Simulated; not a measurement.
# C2BH7, a composed functional: a self-consistent calculation at fixed positions

Program: an electronic-structure code (development build), plane waves with its own PAW datasets. The system is an isolated atom, molecule or cluster in a periodic box.

## Input

Lengths are in Å, energies in eV and positions fractional. Keys for the starting density, mixing and convergence are left out.

```yaml
crystal:
  lattice:
    - [14.530985, 0.0, 0.0]
    - [0.0, 14.703019, 0.0]
    - [0.0, 0.0, 14.966564]
  atoms:
    - { symbol: C, position: [0.465824839, 0.548323269, 0.42014367] }
    - { symbol: B, position: [0.518127604, 0.539160735, 0.523360057] }
    - { symbol: C, position: [0.548783041, 0.442559007, 0.552035913] }
    - { symbol: H, position: [0.473928492, 0.484427012, 0.386318218] }
    - { symbol: H, position: [0.397898456, 0.560372295, 0.426754983] }
    - { symbol: H, position: [0.502231621, 0.602344284, 0.387663905] }
    - { symbol: H, position: [0.51085561, 0.606757201, 0.574729036] }
    - { symbol: H, position: [0.595326752, 0.464197998, 0.613681782] }
    - { symbol: H, position: [0.514751777, 0.393242799, 0.56529204] }
    - { symbol: H, position: [0.602101544, 0.419857091, 0.497505473] }
kpoints:
  mp_grid: { grid: [1, 1, 1], shift: [0, 0, 0] }
magnetization:
  spin_polarized: false
scf:
  occupations: { method: fermi_dirac, width: 0.0149 }
hamiltonian:
  pseudopotentials: { kind: paw }
  xc:
    exchange: pbe
    correlation: pbe
    exx: { coeff: 0.323, omega: 0.222 }
basis:
  ecutwfc: 420
```

## Result

- Free energy: -768.8769 eV per cell, -76.8877 eV per atom (its zero depends on the PAW datasets)
- Valence electrons: 18
- k-points at the start of the run: 1
- Spin: not polarised

Electrons near each atom are the smooth valence density's integral over a sphere (radii in Å: C 1.06, B 1.15, H 0.66). The spheres may overlap, only waves up to 11 Å⁻¹ are summed, and the values aren't ionic charges.

| Atom | Electrons |
|---|---|
| C 1 | 4.62 |
| B 2 | 3.17 |
| C 3 | 4.66 |
| H 4 | 0.90 |
| H 5 | 0.98 |
| H 6 | 0.89 |
| H 7 | 0.75 |
| H 8 | 0.77 |
| H 9 | 1.14 |
| H 10 | 0.77 |

Long-wave Fourier components of the smooth valence density, as its integral over the cell times exp(-iG·r), in electrons:

| h k l | d, Å | Re | Im |
|---|---|---|---|
| 0 0 1 | 14.967 | -15.9 | -0.46 |
| 0 1 0 | 14.703 | -16.2 | 0.69 |
| 1 0 0 | 14.531 | -16.7 | 1.21 |
| 0 1 1 | 10.489 | 15.8 | 0.03 |
| 0 1 -1 | 10.489 | 12.8 | -0.97 |
| 1 0 1 | 10.425 | 13.2 | -0.68 |
| 1 0 -1 | 10.425 | 16.4 | -1.66 |
| 1 1 0 | 10.335 | 16.3 | -1.82 |
| 1 -1 0 | 10.335 | 13.9 | -0.28 |
| 1 1 1 | 8.505 | -14.2 | 1.04 |
| 1 1 -1 | 8.505 | -14.5 | 2.10 |
| 1 -1 1 | 8.505 | -9.40 | -0.07 |
| 1 -1 -1 | 8.505 | -15.0 | 1.01 |
| 0 0 2 | 7.483 | 10.4 | 0.35 |

This state isn't known to be the ground state.
